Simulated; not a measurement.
# Mg2Ca4N2, a composed functional: a self-consistent calculation at fixed positions

Program: an electronic-structure code (development build), plane waves with its own PAW datasets. The cell is a known structure type with other elements put in, at an estimated volume. It was generated, and needn't be a real material.

## Input

Lengths are in Å, energies in eV and positions fractional. Keys for the starting density, mixing and convergence are left out.

```yaml
crystal:
  lattice:
    - [3.393965, 0.0, 0.0]
    - [1.696982, -9.7072, 0.0]
    - [0.0, 0.0, -4.774805]
  atoms:
    - { symbol: Mg, position: [0.03863, 0.92274, 0.75] }
    - { symbol: Mg, position: [0.96137, 0.07726, 0.25] }
    - { symbol: Ca, position: [0.21876, 0.56248, 0.75] }
    - { symbol: Ca, position: [0.78124, 0.43752, 0.25] }
    - { symbol: "N", position: [0.80094, 0.39812, 0.75] }
    - { symbol: "N", position: [0.19906, 0.60188, 0.25] }
    - { symbol: Ca, position: [0.37994, 0.24012, 0.75] }
    - { symbol: Ca, position: [0.62006, 0.75988, 0.25] }
kpoints:
  mp_grid: { grid: [5, 2, 4], shift: [0.0, 0.0, 0.0] }
magnetization:
  spin_polarized: false
scf:
  occupations: { method: fermi_dirac }
  lower_state_search: "off"
hamiltonian:
  pseudopotentials: { kind: paw }
  xc:
    exchange: { pbe: { weight: 1.0, kappa: 0.748, mu: 0.2567 } }
    correlation: lda
basis:
  ecutwfc: 420
```

## Result

- Free energy: -12056.8724 eV per cell, -1507.1090 eV per atom (its zero depends on the PAW datasets)
- Energy extrapolated to zero smearing: -12056.8260 eV per cell
- Valence electrons: 70
- k-points at the start of the run: 18
- Spin: not polarised

Electrons near each atom are the smooth valence density's integral over a sphere (radii in Å: Mg 1.40, Ca 1.40, N 1.02). The spheres may overlap, only waves up to 11 Å⁻¹ are summed, and the values aren't ionic charges.

| Atom | Electrons |
|---|---|
| Mg 1 | 8.99 |
| Mg 2 | 8.99 |
| Ca 3 | 8.80 |
| Ca 4 | 8.80 |
| N 5 | 4.90 |
| N 6 | 4.90 |
| Ca 7 | 8.70 |
| Ca 8 | 8.70 |

Long-wave Fourier components of the smooth valence density, as its integral over the cell times exp(-iG·r), in electrons:

| h k l | d, Å | Re | Im |
|---|---|---|---|
| 0 1 0 | 9.707 | -7.04 | 0.00 |
| 0 2 0 | 4.854 | 7.98 | 0.00 |
| 0 1 1 | 4.285 | 6.62 | 0.00 |
| 0 1 -1 | 4.285 | -6.62 | 0.00 |
| 0 2 1 | 3.404 | -9.82 | 0.00 |
| 0 2 -1 | 3.404 | 9.82 | 0.00 |
| 1 1 0 | 3.343 | 10.4 | 0.00 |
| 1 0 0 | 3.343 | 10.4 | 0.00 |
| 0 3 0 | 3.236 | -2.63 | 0.00 |
| 1 2 0 | 3.006 | 5.38 | 0.00 |
| 1 -1 0 | 3.006 | 5.38 | 0.00 |
| 1 0 1 | 2.739 | 14.5 | 0.00 |
| 1 0 -1 | 2.739 | -14.5 | 0.00 |
| 1 1 1 | 2.739 | -14.5 | 0.00 |

This state isn't known to be the ground state.
